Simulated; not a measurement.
# Sn4Pd4Gd3, a composed functional: a self-consistent calculation at fixed positions

Program: an electronic-structure code (development build), plane waves with its own PAW datasets. The cell is a crystal's, with a point defect. It was generated, and needn't be a real material.

## Input

Lengths are in Å, energies in eV and positions fractional. Keys for the starting density, mixing and convergence are left out.

```yaml
crystal:
  lattice:
    - [7.212247, 0.03026, -0.101027]
    - [0.019222, 4.67518, -0.021375]
    - [-0.110372, -0.036761, 7.78047]
  atoms:
    - { symbol: Sn, position: [0.297293, 0.256343, 0.402152] }
    - { symbol: Sn, position: [0.187751, 0.749821, 0.910565] }
    - { symbol: Sn, position: [0.805116, 0.247311, 0.087622] }
    - { symbol: Sn, position: [0.700636, 0.741218, 0.585159] }
    - { symbol: Pd, position: [0.205651, 0.245929, 0.089549] }
    - { symbol: Pd, position: [0.299558, 0.759824, 0.597024] }
    - { symbol: Pd, position: [0.68986, 0.265973, 0.409237] }
    - { symbol: Pd, position: [0.791429, 0.744161, 0.908716] }
    - { symbol: Gd, position: [0.008424, 0.238178, 0.700295] }
    - { symbol: Gd, position: [0.4974, 0.251446, 0.795809] }
    - { symbol: Gd, position: [0.999005, 0.746133, 0.308501] }
kpoints:
  mp_grid: { grid: [3, 4, 3], shift: [0.5, 0.5, 0.0] }
magnetization:
  spin_polarized: false
scf:
  occupations: { method: fermi_dirac }
  lower_state_search: standard
hamiltonian:
  pseudopotentials: { kind: paw }
  xc: { exchange: r2scan, correlation: pbe }
basis:
  ecutwfc: 500
```

## Result

- Free energy: -80112.8118 eV per cell, -7282.9829 eV per atom (its zero depends on the PAW datasets)
- Energy extrapolated to zero smearing: -80112.5881 eV per cell
- Valence electrons: 182
- k-points at the start of the run: 18
- Spin: not polarised

Electrons near each atom are the smooth valence density's integral over a sphere (radii in Å: Sn 1.40, Pd 1.40, Gd 1.40). The spheres may overlap, only waves up to 11 Å⁻¹ are summed, and the values aren't ionic charges.

| Atom | Electrons |
|---|---|
| Sn 1 | 12.37 |
| Sn 2 | 12.39 |
| Sn 3 | 12.35 |
| Sn 4 | 12.43 |
| Pd 5 | 17.41 |
| Pd 6 | 17.41 |
| Pd 7 | 17.35 |
| Pd 8 | 17.39 |
| Gd 9 | 15.85 |
| Gd 10 | 15.83 |
| Gd 11 | 15.82 |

Long-wave Fourier components of the smooth valence density, as its integral over the cell times exp(-iG·r), in electrons:

| h k l | d, Å | Re | Im |
|---|---|---|---|
| 0 0 1 | 7.778 | -5.55 | 15.8 |
| 1 0 0 | 7.210 | 15.1 | -1.14 |
| 1 0 -1 | 5.363 | 14.0 | 12.9 |
| 1 0 1 | 5.215 | 15.1 | -13.1 |
| 0 1 0 | 4.675 | -1.04 | -13.8 |
| 0 1 -1 | 4.023 | 16.6 | -6.38 |
| 0 1 1 | 3.991 | -14.4 | -2.88 |
| 1 1 0 | 3.937 | -0.82 | 10.6 |
| 1 -1 0 | 3.908 | 3.41 | -16.5 |
| 0 0 2 | 3.889 | 8.49 | 8.33 |
| 2 0 0 | 3.605 | -36.5 | -3.36 |
| 1 1 -1 | 3.546 | -24.5 | 2.51 |
| 1 -1 -1 | 3.503 | 22.4 | -1.29 |
| 1 -1 1 | 3.481 | 0.47 | -0.60 |

This state isn't known to be the ground state.
